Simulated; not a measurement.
# Tm3Ga, a composed functional: a self-consistent calculation at fixed positions

Program: an electronic-structure code (development build), plane waves with its own PAW datasets. The cell is a crystal's, with a point defect. It was generated, and needn't be a real material.

## Input

Lengths are in Å, energies in eV and positions fractional. Keys for the starting density, mixing and convergence are left out.

```yaml
crystal:
  lattice:
    - [5.205027, 0.002221, -0.002652]
    - [0.002221, 5.217891, 0.001777]
    - [-0.002652, 0.001777, 5.214541]
  atoms:
    - { symbol: Tm, position: [0.986254, 0.996715, 0.996172] }
    - { symbol: Tm, position: [0.00768, 0.490867, 0.512121] }
    - { symbol: Tm, position: [0.499277, 0.007615, 0.498784] }
    - { symbol: Ga, position: [0.500138, 0.490871, 0.002254] }
kpoints:
  mp_grid: { grid: [2, 2, 2], shift: [0, 0, 0] }
magnetization:
  spin_polarized: false
scf:
  occupations: { method: methfessel_paxton, width: 0.2086 }
hamiltonian:
  pseudopotentials: { kind: paw }
  xc:
    exchange: pbe
    correlation: pbe
    exx: { coeff: 0.125, omega: 0.293 }
basis:
  ecutwfc: 420
```

## Result

The hybrid ran on the mesh above. Its free energy and density were then corrected to a 4×4×4 mesh, by adding the change that a PBE run showed between the two meshes.

- Free energy: -42512.6213 eV per cell, -10628.1553 eV per atom (its zero depends on the PAW datasets)
- Valence electrons: 82
- k-points at the start of the run: 8
- Spin: not polarised

Electrons near each atom are the smooth valence density's integral over a sphere (radii in Å: Tm 1.40, Ga 1.40). The spheres may overlap, only waves up to 11 Å⁻¹ are summed, and the values aren't ionic charges.

| Atom | Electrons |
|---|---|
| Tm 1 | 20.81 |
| Tm 2 | 20.81 |
| Tm 3 | 20.81 |
| Ga 4 | 11.71 |

Long-wave Fourier components of the smooth valence density, as its integral over the cell times exp(-iG·r), in electrons:

| h k l | d, Å | Re | Im |
|---|---|---|---|
| 0 1 0 | 5.218 | 8.39 | -2.33 |
| 0 0 1 | 5.215 | -8.31 | 1.67 |
| 1 0 0 | 5.205 | 8.23 | 0.67 |
| 0 1 1 | 3.690 | 7.34 | 0.72 |
| 0 1 -1 | 3.687 | 7.23 | 2.51 |
| 1 1 0 | 3.687 | -7.41 | 3.02 |
| 1 0 -1 | 3.686 | 7.28 | 0.41 |
| 1 -1 0 | 3.683 | -7.24 | 1.49 |
| 1 0 1 | 3.682 | 7.33 | 4.45 |
| 1 1 -1 | 3.011 | 56.2 | 2.49 |
| 1 -1 -1 | 3.010 | 56.4 | 0.49 |
| 1 1 1 | 3.010 | 56.2 | 0.83 |
| 1 -1 1 | 3.007 | 56.0 | -1.15 |
| 0 2 0 | 2.609 | 51.7 | 1.82 |

A later search on this cell and these settings reached a lower state, so the state above isn't the ground state.
